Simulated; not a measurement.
# TmRh2Sn2, r2SCAN: a self-consistent calculation at fixed positions

Program: an electronic-structure code (development build), plane waves with its own PAW datasets. The cell is a known structure type with other elements put in, then strained and with its atoms displaced. It was generated, and needn't be a real material.

## Input

Lengths are in Å, energies in eV and positions fractional. Keys for the starting density, mixing and convergence are left out.

```yaml
crystal:
  lattice:
    - [0.048246, 4.320585, -0.021474]
    - [4.213372, 0.048246, 0.072483]
    - [2.04046, 2.211182, -5.049842]
  atoms:
    - { symbol: Tm, position: [0.00918, 0.00272, 0.002302] }
    - { symbol: Rh, position: [0.757589, 0.249891, 0.494615] }
    - { symbol: Rh, position: [0.253854, 0.762917, 0.50199] }
    - { symbol: Sn, position: [0.370517, 0.381049, 0.257666] }
    - { symbol: Sn, position: [0.639424, 0.631899, 0.750727] }
kpoints:
  mp_grid: { grid: [5, 5, 4], shift: [0.0, 0.5, 0.0] }
magnetization:
  spin_polarized: false
scf:
  occupations: { method: fermi_dirac }
  lower_state_search: standard
hamiltonian:
  pseudopotentials: { kind: paw }
  xc: r2scan
basis:
  ecutwfc: 500
```

## Result

- Free energy: -37832.0221 eV per cell, -7566.4044 eV per atom (its zero depends on the PAW datasets)
- Energy extrapolated to zero smearing: -37831.8496 eV per cell
- Valence electrons: 85
- k-points at the start of the run: 51
- Spin: not polarised

Electrons near each atom are the smooth valence density's integral over a sphere (radii in Å: Tm 1.40, Rh 1.40, Sn 1.40). The spheres may overlap, only waves up to 11 Å⁻¹ are summed, and the values aren't ionic charges.

| Atom | Electrons |
|---|---|
| Tm 1 | 20.86 |
| Rh 2 | 16.67 |
| Rh 3 | 16.68 |
| Sn 4 | 12.93 |
| Sn 5 | 12.87 |

Long-wave Fourier components of the smooth valence density, as its integral over the cell times exp(-iG·r), in electrons:

| h k l | d, Å | Re | Im |
|---|---|---|---|
| 0 0 1 | 5.073 | -9.63 | -0.58 |
| 1 0 1 | 3.990 | 3.65 | -0.47 |
| 1 0 0 | 3.959 | 5.06 | -0.64 |
| 0 1 0 | 3.938 | 5.03 | 0.23 |
| 0 1 1 | 3.841 | 2.59 | 0.40 |
| 1 1 1 | 3.050 | 10.5 | -1.62 |
| 1 -1 0 | 2.981 | 10.5 | -0.58 |
| 0 1 -1 | 2.683 | 25.0 | -0.17 |
| 1 0 2 | 2.677 | 24.2 | -2.12 |
| 1 0 -1 | 2.649 | 25.0 | -0.65 |
| 1 1 0 | 2.635 | 32.6 | -2.47 |
| 1 -1 1 | 2.607 | 33.8 | -0.52 |
| 1 1 2 | 2.594 | 33.2 | -2.55 |
| 0 1 2 | 2.593 | 26.4 | -1.66 |

This state isn't known to be the ground state.
